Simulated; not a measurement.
# TmIn3, PBEsol +U with spin-orbit coupling: a self-consistent calculation at fixed positions

Program: an electronic-structure code (development build), plane waves with its own PAW datasets. The cell is strained, with displaced atoms. It was generated, and needn't be a real material.

## Input

Lengths are in Å, energies in eV and positions fractional. Keys for the starting density, mixing and convergence are left out.

```yaml
crystal:
  lattice:
    - [4.64322, 0.032152, 0.134315]
    - [0.032152, 4.418134, -0.01743]
    - [0.134315, -0.01743, 4.429087]
  atoms:
    - { symbol: Tm, position: [0.026767, 0.982838, 0.996588], spin: 2, spin_axis: [0.03031, -0.00393, 0.99953] }
    - { symbol: In, position: [0.046592, 0.499354, 0.518679] }
    - { symbol: In, position: [0.475261, 0.023605, 0.491178] }
    - { symbol: In, position: [0.510563, 0.494809, 0.040922] }
kpoints:
  mp_grid: { grid: [4, 4, 4], shift: [0.0, 0.0, 0.5] }
magnetization:
  noncollinear: true
  spin_orbit: true
scf:
  occupations: { method: gaussian, width: 0.0154 }
hamiltonian:
  pseudopotentials: { kind: paw_fr }
  xc: pbesol
  hubbard:
    projectors: all-electron-ortho-atomic
    sites: [{ species: Tm, l: f, u: 3.25, j: 0.84 }]
basis:
  ecutwfc: 420
```

## Result

- Free energy: -29393.6576 eV per cell, -7348.4144 eV per atom (its zero depends on the PAW datasets)
- Energy extrapolated to zero smearing: -29393.6570 eV per cell
- Valence electrons: 62
- k-points at the start of the run: 64
- Spin: spinor wavefunctions
- Total spin moment of the cell: about (0.1, 0.0, 0.1) μB

Electrons near each atom are the smooth valence density's integral over a sphere (radii in Å: Tm 1.40, In 1.40). The spheres may overlap, only waves up to 11 Å⁻¹ are summed, and the values aren't ionic charges. The spin moments are the program's own, under a smooth weight round each atom that overlaps its neighbours', so an atom can show some of a neighbour's spin and they needn't add up to the total.

| Atom | Electrons | Spin moment (x, y, z), μB |
|---|---|---|
| Tm 1 | 20.89 | 0.17, 0.00, 0.14 |
| In 2 | 11.62 | -0.01, 0.00, 0.00 |
| In 3 | 11.61 | 0.00, 0.00, 0.00 |
| In 4 | 11.58 | -0.01, 0.00, 0.00 |

Eigenvalues of the Hubbard occupation matrices (spin and orbital together):

- Tm 1 4f: 0.01 0.43 0.99 1.00 1.00 1.00 1.00 1.00 1.00 1.00 1.00 1.00 1.00 1.00

Long-wave Fourier components of the smooth valence density, as its integral over the cell times exp(-iG·r), in electrons:

| h k l | d, Å | Re | Im |
|---|---|---|---|
| 1 0 0 | 4.637 | 8.46 | -7.00 |
| 0 0 1 | 4.423 | 8.67 | -1.47 |
| 0 1 0 | 4.418 | 8.72 | 0.22 |
| 1 0 1 | 3.300 | 9.05 | 5.15 |
| 1 1 0 | 3.222 | 8.54 | 0.96 |
| 1 -1 0 | 3.175 | 8.25 | -5.27 |
| 0 1 -1 | 3.139 | 8.54 | 1.68 |
| 0 1 1 | 3.112 | 8.18 | 3.65 |
| 1 0 -1 | 3.110 | 8.06 | -2.37 |
| 1 1 1 | 2.649 | 33.7 | -4.71 |
| 1 -1 1 | 2.639 | 32.5 | -6.29 |
| 1 1 -1 | 2.562 | 33.1 | -1.13 |
| 1 -1 -1 | 2.524 | 32.0 | -2.66 |
| 2 0 0 | 2.318 | 28.3 | -6.54 |

This state isn't known to be the ground state. An open f shell has many self-consistent states, and a run often ends in a higher one.
